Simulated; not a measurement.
# CoO2H, HSE06: a self-consistent calculation at fixed positions

Program: an electronic-structure code (development build), plane waves with its own PAW datasets. The cell is strained, with displaced atoms. It was generated, and needn't be a real material.

## Input

Lengths are in Å, energies in eV and positions fractional. Keys for the starting density, mixing and convergence are left out.

```yaml
crystal:
  lattice:
    - [2.826935, -0.012925, -0.028255]
    - [-1.424661, 2.526017, -0.002469]
    - [-1.461267, 0.816425, 4.538945]
  atoms:
    - { symbol: Co, position: [0.015731, 0.008938, 0.985988], spin: 3.0 }
    - { symbol: O, position: [0.405294, 0.582446, 0.230415] }
    - { symbol: O, position: [0.577792, 0.400077, 0.78602] }
    - { symbol: H, position: [0.509662, 0.480577, 0.513133] }
kpoints:
  mp_grid: { grid: [5, 4, 2], shift: [0, 0, 0] }
magnetization:
  spin_polarized: true
scf:
  occupations: { method: fermi_dirac }
hamiltonian:
  pseudopotentials: { kind: paw }
  xc: hse06
basis:
  ecutwfc: 420
```

## Result

The hybrid ran on the mesh above. Its free energy and density were then corrected to a 7×7×4 mesh, by adding the change that a PBE run showed between the two meshes.

- Free energy: -6273.9701 eV per cell, -1568.4925 eV per atom (its zero depends on the PAW datasets)
- Valence electrons: 30
- k-points at the start of the run: 22
- Spin: collinear, with every site's spin moment under 0.01 μB

Electrons near each atom are the smooth valence density's integral over a sphere (radii in Å: Co 1.39, O 0.95, H 0.66). The spheres may overlap, only waves up to 11 Å⁻¹ are summed, and the values aren't ionic charges.

| Atom | Electrons |
|---|---|
| Co 1 | 17.65 |
| O 2 | 5.73 |
| O 3 | 5.85 |
| H 4 | 0.71 |

Long-wave Fourier components of the smooth valence density, as the integral over the cell of the density times exp(-iG·r), in electrons:

| h k l | d, Å | Re | Im |
|---|---|---|---|
| 0 0 1 | 4.529 | 15.6 | 1.19 |
| 0 1 0 | 2.483 | 4.28 | -1.05 |
| 1 -1 -1 | 2.439 | 4.44 | -1.73 |
| 1 0 0 | 2.406 | 4.11 | -1.39 |
| 0 1 1 | 2.352 | 14.0 | 0.36 |
| 1 0 -1 | 2.327 | 13.5 | -1.68 |
| 1 -1 0 | 2.317 | 14.2 | -0.53 |
| 0 0 2 | 2.265 | 4.07 | 2.49 |
| 0 1 -1 | 2.037 | 5.73 | -1.78 |
| 1 -1 -2 | 2.011 | 5.30 | -2.52 |
| 1 0 1 | 1.968 | 5.85 | -0.18 |
| 1 0 -2 | 1.844 | 13.4 | -1.65 |
| 0 1 2 | 1.835 | 13.6 | 0.84 |
| 1 -1 1 | 1.820 | 13.5 | 0.21 |

This state isn't known to be the ground state. A hybrid can settle in a wrong state on a partly filled d or f shell, so these values are doubtful.
